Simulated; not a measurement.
# Tm2Se2, PBE: a self-consistent calculation at fixed positions

Program: an electronic-structure code (development build), plane waves with its own PAW datasets. The cell is a known structure type with other elements put in, at an estimated volume. It was generated, and needn't be a real material.

## Input

Lengths are in Å, energies in eV and positions fractional. Keys for the starting density, mixing and convergence are left out.

```yaml
crystal:
  lattice:
    - [2.781285, 2.917875, 0.0]
    - [2.781285, -2.917875, 0.0]
    - [0.075872, 0.0, -22.880017]
  atoms:
    - { symbol: Tm, position: [0.997, 0.997, 0.82479] }
    - { symbol: Tm, position: [0.003, 0.003, 0.17521] }
    - { symbol: Se, position: [0.5074, 0.4912, 0.79886] }
    - { symbol: Se, position: [0.5088, 0.4926, 0.20114] }
kpoints:
  mp_grid: { grid: [5, 5, 1], shift: [0.5, 0.5, 0.5] }
magnetization:
  spin_polarized: false
scf:
  occupations: { method: fermi_dirac }
  lower_state_search: "off"
hamiltonian:
  pseudopotentials: { kind: paw }
  xc: pbe
basis:
  ecutwfc: 420
```

## Result

- Free energy: -36766.3657 eV per cell, -9191.5914 eV per atom (its zero depends on the PAW datasets)
- Energy extrapolated to zero smearing: -36765.9767 eV per cell
- Valence electrons: 78
- k-points at the start of the run: 9
- Spin: not polarised

Electrons near each atom are the smooth valence density's integral over a sphere (radii in Å: Tm 1.40, Se 1.40). The spheres may overlap, only waves up to 11 Å⁻¹ are summed, and the values aren't ionic charges.

| Atom | Electrons |
|---|---|
| Tm 1 | 20.80 |
| Tm 2 | 20.80 |
| Se 3 | 15.05 |
| Se 4 | 15.05 |

Long-wave Fourier components of the smooth valence density, as the integral over the cell of the density times exp(-iG·r), in electrons:

| h k l | d, Å | Re | Im |
|---|---|---|---|
| 0 0 1 | 22.880 | 30.2 | 0.00 |
| 0 0 2 | 11.440 | -51.7 | 0.00 |
| 0 0 3 | 7.627 | -65.9 | 0.00 |
| 0 0 4 | 5.720 | -2.64 | 0.00 |
| 0 0 5 | 4.576 | 54.1 | 0.00 |
| 0 1 0 | 4.026 | 10.2 | -1.32 |
| 1 0 0 | 4.026 | 10.2 | 1.32 |
| 0 1 1 | 3.967 | 7.93 | -0.39 |
| 1 0 1 | 3.967 | 7.93 | 0.39 |
| 0 1 -1 | 3.964 | 8.93 | -0.41 |
| 1 0 -1 | 3.964 | 8.93 | 0.41 |
| 0 0 6 | 3.813 | 40.9 | 0.00 |
| 0 1 2 | 3.801 | -0.89 | 1.05 |
| 1 0 2 | 3.801 | -0.89 | -1.05 |

This state isn't known to be the ground state. Spin polarisation was switched off, and a magnetic state may lie much lower.
